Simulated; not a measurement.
# WSn2As2, r2SCAN: a self-consistent calculation at fixed positions

Program: an electronic-structure code (development build), plane waves with its own PAW datasets. The cell is a known structure type with other elements put in, then strained and with its atoms displaced. It was generated, and needn't be a real material.

## Input

Lengths are in Å, energies in eV and positions fractional. Keys for the starting density, mixing and convergence are left out.

```yaml
crystal:
  lattice:
    - [3.984732, -0.033042, -0.144753]
    - [-2.020982, 3.46931, 0.062904]
    - [-2.334109, 1.142346, 9.189537]
  atoms:
    - { symbol: W, position: [0.992752, 0.002043, 0.006778] }
    - { symbol: Sn, position: [0.229055, 0.804715, 0.636279] }
    - { symbol: Sn, position: [0.811068, 0.246388, 0.370321] }
    - { symbol: As, position: [0.418472, 0.589191, 0.219258] }
    - { symbol: As, position: [0.598127, 0.425216, 0.778099] }
kpoints:
  mp_grid: { grid: [5, 5, 2], shift: [0.0, 0.5, 0.0] }
magnetization:
  spin_polarized: false
scf:
  occupations: { method: fermi_dirac }
  lower_state_search: "off"
hamiltonian:
  pseudopotentials: { kind: paw }
  xc: r2scan
basis:
  ecutwfc: 500
```

## Result

- Free energy: -32198.5655 eV per cell, -6439.7131 eV per atom (its zero depends on the PAW datasets)
- Energy extrapolated to zero smearing: -32198.4737 eV per cell
- Valence electrons: 72
- k-points at the start of the run: 26
- Spin: not polarised

Electrons near each atom are the smooth valence density's integral over a sphere (radii in Å: W 1.40, Sn 1.40, As 1.40). The spheres may overlap, only waves up to 11 Å⁻¹ are summed, and the values aren't ionic charges.

| Atom | Electrons |
|---|---|
| W 1 | 11.82 |
| Sn 2 | 12.26 |
| Sn 3 | 12.22 |
| As 4 | 14.11 |
| As 5 | 14.12 |

Long-wave Fourier components of the smooth valence density, as its integral over the cell times exp(-iG·r), in electrons:

| h k l | d, Å | Re | Im |
|---|---|---|---|
| 0 0 1 | 9.102 | 0.71 | -0.15 |
| 0 0 2 | 4.551 | -14.9 | -1.19 |
| 1 -1 -1 | 3.470 | -3.49 | 1.43 |
| 0 1 0 | 3.428 | -7.39 | 0.23 |
| 1 0 -1 | 3.371 | 0.38 | 1.91 |
| 1 0 0 | 3.367 | -5.52 | 0.75 |
| 0 1 1 | 3.342 | 0.22 | 1.98 |
| 1 -1 0 | 3.317 | 2.26 | -0.16 |
| 1 -1 -2 | 3.172 | 0.55 | 2.16 |
| 0 1 -1 | 3.089 | 4.29 | -0.47 |
| 0 0 3 | 3.034 | 9.65 | -2.03 |
| 1 0 -2 | 2.989 | 41.9 | -1.69 |
| 1 0 1 | 2.981 | 2.29 | -0.65 |
| 0 1 2 | 2.910 | 41.3 | -4.29 |

This state isn't known to be the ground state.
